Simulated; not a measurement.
# Na4O8Co2Ge2, PBE: a self-consistent calculation at fixed positions

Program: an electronic-structure code (development build), plane waves with its own PAW datasets. The cell matches entry 1530341 of the Crystallography Open Database, at 0.992 times its volume per atom.

## Input

Lengths are in Å, energies in eV and positions fractional. Keys for the starting density, mixing and convergence are left out.

```yaml
crystal:
  lattice:
    - [5.311255, 0.0, 0.0]
    - [-0.001017, 7.155582, 0.0]
    - [0.0, 0.0, 5.588537]
  atoms:
    - { symbol: Na, position: [0.4842, 0.2504, 0.3212] }
    - { symbol: Na, position: [0.9842, 0.7504, 0.6788] }
    - { symbol: O, position: [0.9246, 0.2229, 0.3818] }
    - { symbol: O, position: [0.4246, 0.7229, 0.6182] }
    - { symbol: O, position: [0.4215, 0.5471, 0.1547] }
    - { symbol: O, position: [0.9215, 0.0471, 0.8453] }
    - { symbol: O, position: [0.3664, 0.9518, 0.2047] }
    - { symbol: O, position: [0.8664, 0.4518, 0.7953] }
    - { symbol: Na, position: [0.9967, 0.4862, 0.1804] }
    - { symbol: Na, position: [0.4967, 0.9862, 0.8196] }
    - { symbol: Co, position: [0.0, 0.0, 0.1855] }
    - { symbol: Co, position: [0.5, 0.5, 0.8145] }
    - { symbol: O, position: [0.8346, 0.7733, 0.2925] }
    - { symbol: O, position: [0.3346, 0.2733, 0.7075] }
    - { symbol: Ge, position: [0.0061, 0.2451, 0.6845] }
    - { symbol: Ge, position: [0.5061, 0.7451, 0.3155] }
kpoints:
  mp_grid: { grid: [4, 3, 3], shift: [0.0, 0.5, 0.5] }
magnetization:
  spin_polarized: false
scf:
  occupations: { method: fermi_dirac, width: 0.0695 }
  lower_state_search: "off"
hamiltonian:
  pseudopotentials: { kind: paw }
  xc: pbe
basis:
  ecutwfc: 420
```

## Result

- Free energy: -29327.8218 eV per cell, -1832.9889 eV per atom (its zero depends on the PAW datasets)
- Energy extrapolated to zero smearing: -29327.5891 eV per cell
- Valence electrons: 146
- k-points at the start of the run: 14
- Spin: not polarised

Electrons near each atom are the smooth valence density's integral over a sphere (radii in Å: Na 1.40, O 0.95, Co 1.39, Ge 1.40). The spheres may overlap, only waves up to 11 Å⁻¹ are summed, and the values aren't ionic charges.

| Atom | Electrons |
|---|---|
| Na 1 | 8.40 |
| Na 2 | 8.40 |
| O 3 | 5.74 |
| O 4 | 5.74 |
| O 5 | 5.75 |
| O 6 | 5.75 |
| O 7 | 5.73 |
| O 8 | 5.73 |
| Na 9 | 8.49 |
| Na 10 | 8.49 |
| Co 11 | 16.85 |
| Co 12 | 16.85 |
| O 13 | 5.75 |
| O 14 | 5.75 |
| Ge 15 | 15.08 |
| Ge 16 | 15.08 |

Long-wave Fourier components of the smooth valence density, as its integral over the cell times exp(-iG·r), in electrons:

| h k l | d, Å | Re | Im |
|---|---|---|---|
| 0 0 1 | 5.588 | 0.47 | 0.00 |
| 0 1 1 | 4.404 | 14.5 | -16.3 |
| 0 1 -1 | 4.404 | -14.5 | 16.3 |
| 1 -1 0 | 4.265 | 21.7 | 16.5 |
| 1 1 0 | 4.264 | 16.2 | -18.3 |
| 1 0 1 | 3.850 | 0.10 | -3.19 |
| 1 0 -1 | 3.850 | -0.10 | 3.19 |
| 0 2 0 | 3.578 | 3.75 | 0.91 |
| 1 -1 1 | 3.390 | 4.53 | -5.01 |
| 1 -1 -1 | 3.390 | 4.53 | -5.01 |
| 1 1 1 | 3.390 | 7.11 | 4.08 |
| 1 1 -1 | 3.390 | 7.11 | 4.08 |
| 0 2 1 | 3.013 | 44.0 | 1.53 |
| 0 2 -1 | 3.013 | 44.0 | 1.53 |

This state isn't known to be the ground state.
